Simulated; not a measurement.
# Rh4As4, PBE: a self-consistent calculation at fixed positions

Program: an electronic-structure code (development build), plane waves with its own PAW datasets. The cell is disordered. It was generated, and needn't be a real material.

## Input

Lengths are in Å, energies in eV and positions fractional. Keys for the starting density, mixing and convergence are left out.

```yaml
crystal:
  lattice:
    - [5.345836, 0.607002, 0.130613]
    - [0.486706, 5.353449, -0.331928]
    - [-1.04777, -1.203235, 4.308318]
  atoms:
    - { symbol: Rh, position: [0.424222, 0.032373, 0.464405] }
    - { symbol: Rh, position: [0.664786, 0.969657, 0.001937] }
    - { symbol: Rh, position: [0.133662, 0.7152, 0.005281] }
    - { symbol: Rh, position: [0.922812, 0.127905, 0.576319] }
    - { symbol: As, position: [0.846821, 0.650895, 0.35272] }
    - { symbol: As, position: [0.568284, 0.429815, 0.900606] }
    - { symbol: As, position: [0.245982, 0.262115, 0.061985] }
    - { symbol: As, position: [0.311932, 0.625494, 0.520656] }
kpoints:
  mp_grid: { grid: [4, 4, 4], shift: [0.5, 0.5, 0.5] }
magnetization:
  spin_polarized: false
scf:
  occupations: { method: fermi_dirac }
  lower_state_search: "off"
hamiltonian:
  pseudopotentials: { kind: paw }
  xc: pbe
basis:
  ecutwfc: 420
```

## Result

- Free energy: -45033.5090 eV per cell, -5629.1886 eV per atom (its zero depends on the PAW datasets)
- Energy extrapolated to zero smearing: -45033.4140 eV per cell
- Valence electrons: 128
- k-points at the start of the run: 32
- Spin: not polarised

Electrons near each atom are the smooth valence density's integral over a sphere (radii in Å: Rh 1.40, As 1.40). The spheres may overlap, only waves up to 11 Å⁻¹ are summed, and the values aren't ionic charges.

| Atom | Electrons |
|---|---|
| Rh 1 | 16.57 |
| Rh 2 | 16.46 |
| Rh 3 | 16.53 |
| Rh 4 | 16.31 |
| As 5 | 14.35 |
| As 6 | 14.55 |
| As 7 | 14.56 |
| As 8 | 14.60 |

Long-wave Fourier components of the smooth valence density, as the integral over the cell of the density times exp(-iG·r), in electrons:

| h k l | d, Å | Re | Im |
|---|---|---|---|
| 1 0 0 | 5.187 | -6.64 | -7.00 |
| 0 1 0 | 5.023 | 5.99 | 4.69 |
| 0 0 1 | 4.253 | 3.54 | -2.98 |
| 0 1 -1 | 3.885 | -16.5 | -2.64 |
| 1 1 0 | 3.874 | -2.04 | 17.4 |
| 1 0 -1 | 3.623 | -2.34 | 4.43 |
| 1 1 -1 | 3.605 | -5.53 | -6.59 |
| 1 -1 0 | 3.390 | -3.07 | 1.87 |
| 1 0 1 | 3.033 | -6.33 | -4.19 |
| 0 1 1 | 2.844 | 1.54 | -3.50 |
| 1 -1 1 | 2.775 | -1.14 | -5.72 |
| 2 0 0 | 2.594 | -7.48 | 5.32 |
| 1 -1 -1 | 2.542 | 16.8 | -6.06 |
| 0 2 -1 | 2.528 | -3.70 | 24.5 |

This state isn't known to be the ground state.
